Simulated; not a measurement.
# BaF6Re, PBE: a self-consistent calculation at fixed positions

Program: an electronic-structure code (development build), plane waves with its own PAW datasets. The cell is a known structure type with other elements put in, then strained and with its atoms displaced. It was generated, and needn't be a real material.

## Input

Lengths are in Å, energies in eV and positions fractional. Keys for the starting density, mixing and convergence are left out.

```yaml
crystal:
  lattice:
    - [3.733216, 2.328858, 2.378758]
    - [-3.73999, 2.282935, 2.430025]
    - [-0.043158, -4.48217, 2.28913]
  atoms:
    - { symbol: Ba, position: [0.5096, 0.488515, 0.487338] }
    - { symbol: F, position: [0.29016, 0.872783, 0.270756] }
    - { symbol: F, position: [0.255552, 0.235051, 0.851063] }
    - { symbol: F, position: [0.910609, 0.296696, 0.310896] }
    - { symbol: F, position: [0.745805, 0.092466, 0.763151] }
    - { symbol: F, position: [0.126407, 0.712164, 0.726275] }
    - { symbol: F, position: [0.703721, 0.721367, 0.113553] }
    - { symbol: Re, position: [0.997851, 0.017542, 0.985863] }
kpoints:
  mp_grid: { grid: [4, 4, 4], shift: [0.5, 0.0, 0.0] }
magnetization:
  spin_polarized: false
scf:
  occupations: { method: fermi_dirac }
  lower_state_search: "off"
hamiltonian:
  pseudopotentials: { kind: paw }
  xc: pbe
basis:
  ecutwfc: 420
```

## Result

- Free energy: -21669.7728 eV per cell, -2708.7216 eV per atom (its zero depends on the PAW datasets)
- Energy extrapolated to zero smearing: -21669.6403 eV per cell
- Valence electrons: 67
- k-points at the start of the run: 32
- Spin: not polarised

Electrons near each atom are the smooth valence density's integral over a sphere (radii in Å: Ba 1.40, F 0.96, Re 1.40). The spheres may overlap, only waves up to 11 Å⁻¹ are summed, and the values aren't ionic charges.

| Atom | Electrons |
|---|---|
| Ba 1 | 7.33 |
| F 2 | 6.69 |
| F 3 | 6.74 |
| F 4 | 6.69 |
| F 5 | 6.97 |
| F 6 | 6.68 |
| F 7 | 6.66 |
| Re 8 | 14.60 |

Long-wave Fourier components of the smooth valence density, as its integral over the cell times exp(-iG·r), in electrons:

| h k l | d, Å | Re | Im |
|---|---|---|---|
| 0 1 0 | 4.869 | 10.8 | -0.41 |
| 1 0 0 | 4.835 | 11.3 | -0.82 |
| 0 0 1 | 4.819 | 10.1 | 1.70 |
| 1 0 -1 | 3.891 | 6.81 | -1.67 |
| 0 1 -1 | 3.848 | 9.78 | -2.70 |
| 1 -1 0 | 3.736 | 8.03 | 3.18 |
| 1 1 0 | 3.190 | 11.9 | -4.47 |
| 0 1 1 | 3.116 | 16.8 | 3.69 |
| 1 1 -1 | 3.103 | 16.7 | -1.47 |
| 1 0 1 | 3.077 | 12.2 | 3.94 |
| 1 -1 -1 | 2.979 | 14.6 | -0.75 |
| 1 -1 1 | 2.927 | 14.3 | 3.40 |
| 0 2 0 | 2.434 | -7.48 | -2.79 |
| 2 0 0 | 2.418 | -7.28 | -0.76 |

This state isn't known to be the ground state.
